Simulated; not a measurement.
# Hg2Co2As2O2, r2SCAN with spin-orbit coupling: a self-consistent calculation at fixed positions

Program: an electronic-structure code (development build), plane waves with its own PAW datasets. The cell is a known structure type with other elements put in, then strained and with its atoms displaced. It was generated, and needn't be a real material.

## Input

Lengths are in Å, energies in eV and positions fractional. Keys for the starting density, mixing and convergence are left out.

```yaml
crystal:
  lattice:
    - [3.823188, 0.007728, -0.001914]
    - [0.007728, 3.820692, 0.008121]
    - [-0.003991, 0.016931, 8.088655]
  atoms:
    - { symbol: Hg, position: [0.232656, 0.22356, 0.133043] }
    - { symbol: Hg, position: [0.791702, 0.729229, 0.865459] }
    - { symbol: Co, position: [0.686791, 0.27617, 0.508129] }
    - { symbol: Co, position: [0.264954, 0.733241, 0.507742] }
    - { symbol: As, position: [0.221362, 0.31192, 0.674084] }
    - { symbol: As, position: [0.745678, 0.794093, 0.346653] }
    - { symbol: O, position: [0.716994, 0.21992, 0.01839] }
    - { symbol: O, position: [0.280438, 0.713136, 0.998673] }
kpoints:
  mp_grid: { grid: [5, 5, 3], shift: [0.5, 0.0, 0.0] }
magnetization:
  noncollinear: true
  spin_orbit: true
scf:
  occupations: { method: fermi_dirac }
hamiltonian:
  pseudopotentials: { kind: paw_fr }
  xc: r2scan
basis:
  ecutwfc: 500
```

## Result

- Free energy: -48719.3807 eV per cell, -6089.9226 eV per atom (its zero depends on the PAW datasets)
- Energy extrapolated to zero smearing: -48719.3213 eV per cell
- Valence electrons: 116
- k-points at the start of the run: 38
- Spin: spinor wavefunctions, with every site's spin moment under 0.01 μB

Electrons near each atom are the smooth valence density's integral over a sphere (radii in Å: Hg 1.40, Co 1.39, As 1.40, O 0.95). The spheres may overlap, only waves up to 11 Å⁻¹ are summed, and the values aren't ionic charges.

| Atom | Electrons |
|---|---|
| Hg 1 | 18.72 |
| Hg 2 | 18.62 |
| Co 3 | 17.05 |
| Co 4 | 17.16 |
| As 5 | 14.48 |
| As 6 | 14.31 |
| O 7 | 5.65 |
| O 8 | 5.63 |

Long-wave Fourier components of the smooth valence density, as its integral over the cell times exp(-iG·r), in electrons:

| h k l | d, Å | Re | Im |
|---|---|---|---|
| 0 0 1 | 8.089 | -10.5 | 2.05 |
| 0 0 2 | 4.044 | 24.2 | -2.53 |
| 1 0 0 | 3.823 | -1.60 | -1.27 |
| 0 1 0 | 3.821 | -4.70 | 0.58 |
| 0 1 1 | 3.460 | 0.60 | -11.0 |
| 1 0 -1 | 3.458 | 8.40 | -4.01 |
| 1 0 1 | 3.455 | 6.12 | 2.65 |
| 0 1 -1 | 3.449 | 7.36 | 7.95 |
| 0 1 2 | 2.783 | -42.1 | 3.94 |
| 1 0 -2 | 2.780 | 29.4 | 0.03 |
| 1 0 2 | 2.777 | -47.2 | 1.79 |
| 0 1 -2 | 2.772 | 37.3 | -0.23 |
| 1 1 0 | 2.708 | -8.91 | 7.36 |
| 1 -1 0 | 2.697 | 8.88 | 0.50 |

This state isn't known to be the ground state.
